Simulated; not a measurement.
# TiGaCo2, PBE0: a self-consistent calculation at fixed positions

Program: an electronic-structure code (development build), plane waves with its own PAW datasets. The cell is strained, with displaced atoms. It was generated, and needn't be a real material.

## Input

Lengths are in Å, energies in eV and positions fractional. Keys for the starting density, mixing and convergence are left out.

```yaml
crystal:
  lattice:
    - [0.01036, 2.81091, 2.879783]
    - [2.893854, -0.007087, 2.897231]
    - [2.91232, 2.846824, -0.025554]
  atoms:
    - { symbol: Ti, position: [0.528542, 0.473917, 0.501902], spin: 1.0 }
    - { symbol: Ga, position: [0.967757, 0.004792, 0.028152], spin: 0.0 }
    - { symbol: Co, position: [0.267554, 0.272918, 0.20626], spin: 3.0 }
    - { symbol: Co, position: [0.707865, 0.81717, 0.736959], spin: 3.0 }
kpoints:
  mp_grid: { grid: [6, 5, 5], shift: [0, 0, 0] }
magnetization:
  spin_polarized: true
scf:
  occupations: { method: fermi_dirac }
hamiltonian:
  pseudopotentials: { kind: paw }
  xc: pbe0
basis:
  ecutwfc: 420
```

## Result

- Free energy: -16532.5137 eV per cell, -4133.1284 eV per atom (its zero depends on the PAW datasets)
- Energy extrapolated to zero smearing: -16532.5081 eV per cell
- Valence electrons: 59
- k-points at the start of the run: 76
- Spin: collinear
- Total spin moment of the cell: about 1.1 μB

Electrons near each atom are the smooth valence density's integral over a sphere (radii in Å: Ti 1.40, Ga 1.40, Co 1.39). The spheres may overlap, only waves up to 11 Å⁻¹ are summed, and the values aren't ionic charges. The spin moments are the program's own, from other spheres that don't overlap.

| Atom | Electrons | Spin moment, μB |
|---|---|---|
| Ti 1 | 11.38 | -0.54 |
| Ga 2 | 12.65 | -0.04 |
| Co 3 | 17.13 | 1.23 |
| Co 4 | 17.17 | 1.13 |

Long-wave Fourier components of the smooth valence density, as the integral over the cell of the density times exp(-iG·r), in electrons:

| h k l | d, Å | Re | Im |
|---|---|---|---|
| 0 0 1 | 3.353 | 4.16 | -1.13 |
| 0 1 0 | 3.324 | 5.44 | -2.63 |
| 1 1 1 | 3.313 | 0.48 | 0.20 |
| 1 0 0 | 3.297 | -3.26 | 2.97 |
| 1 1 0 | 2.901 | -8.46 | 6.56 |
| 0 1 1 | 2.898 | -8.33 | 1.78 |
| 1 0 1 | 2.832 | -8.04 | -7.31 |
| 1 0 -1 | 2.053 | 30.1 | -0.10 |
| 1 2 1 | 2.047 | 30.1 | -5.45 |
| 0 1 -1 | 2.042 | 29.1 | -6.78 |
| 1 1 2 | 2.036 | 30.7 | 1.43 |
| 1 -1 0 | 2.015 | 28.3 | 6.43 |
| 2 1 1 | 2.011 | 30.5 | 1.32 |
| 1 1 -1 | 1.756 | -0.35 | 3.07 |

This state isn't known to be the ground state.
